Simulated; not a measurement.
# HgLu, PBE: a self-consistent calculation at fixed positions

Program: an electronic-structure code (development build), plane waves with its own PAW datasets. The cell is strained, with displaced atoms. It was generated, and needn't be a real material.

## Input

Lengths are in Å, energies in eV and positions fractional. Keys for the starting density, mixing and convergence are left out.

```yaml
crystal:
  lattice:
    - [3.596764, 0.001736, 0.002559]
    - [0.001736, 3.597872, -0.00059]
    - [0.002559, -0.00059, 3.595349]
  atoms:
    - { symbol: Hg, position: [0.972676, 0.997082, 0.037917] }
    - { symbol: Lu, position: [0.559718, 0.491354, 0.43618] }
kpoints:
  mp_grid: { grid: [5, 5, 5], shift: [0.0, 0.0, 0.0] }
magnetization:
  spin_polarized: false
scf:
  occupations: { method: fermi_dirac }
  lower_state_search: "off"
hamiltonian:
  pseudopotentials: { kind: paw }
  xc: pbe
basis:
  ecutwfc: 420
```

## Result

- Free energy: -28546.3454 eV per cell, -14273.1727 eV per atom (its zero depends on the PAW datasets)
- Energy extrapolated to zero smearing: -28546.3183 eV per cell
- Valence electrons: 45
- k-points at the start of the run: 63
- Spin: not polarised

Electrons near each atom are the smooth valence density's integral over a sphere (radii in Å: Hg 1.40, Lu 1.40). The spheres may overlap, only waves up to 11 Å⁻¹ are summed, and the values aren't ionic charges.

| Atom | Electrons |
|---|---|
| Hg 1 | 18.80 |
| Lu 2 | 22.91 |

Long-wave Fourier components of the smooth valence density, as its integral over the cell times exp(-iG·r), in electrons:

| h k l | d, Å | Re | Im |
|---|---|---|---|
| 0 1 0 | 3.598 | -4.56 | -0.77 |
| 1 0 0 | 3.597 | -3.47 | 9.39 |
| 0 0 1 | 3.595 | -3.47 | -10.8 |
| 1 1 0 | 2.545 | 25.0 | -2.84 |
| 1 0 1 | 2.545 | 26.0 | -0.31 |
| 0 1 -1 | 2.544 | 24.7 | -2.53 |
| 0 1 1 | 2.543 | 24.2 | 4.44 |
| 1 -1 0 | 2.542 | 24.5 | -4.78 |
| 1 0 -1 | 2.541 | 20.7 | -6.51 |
| 1 1 1 | 2.078 | -4.93 | -1.44 |
| 1 -1 1 | 2.077 | -4.99 | -0.31 |
| 1 1 -1 | 2.076 | -2.47 | 12.0 |
| 1 -1 -1 | 2.075 | -1.36 | 12.8 |
| 0 2 0 | 1.799 | 17.5 | 1.44 |

This state isn't known to be the ground state.
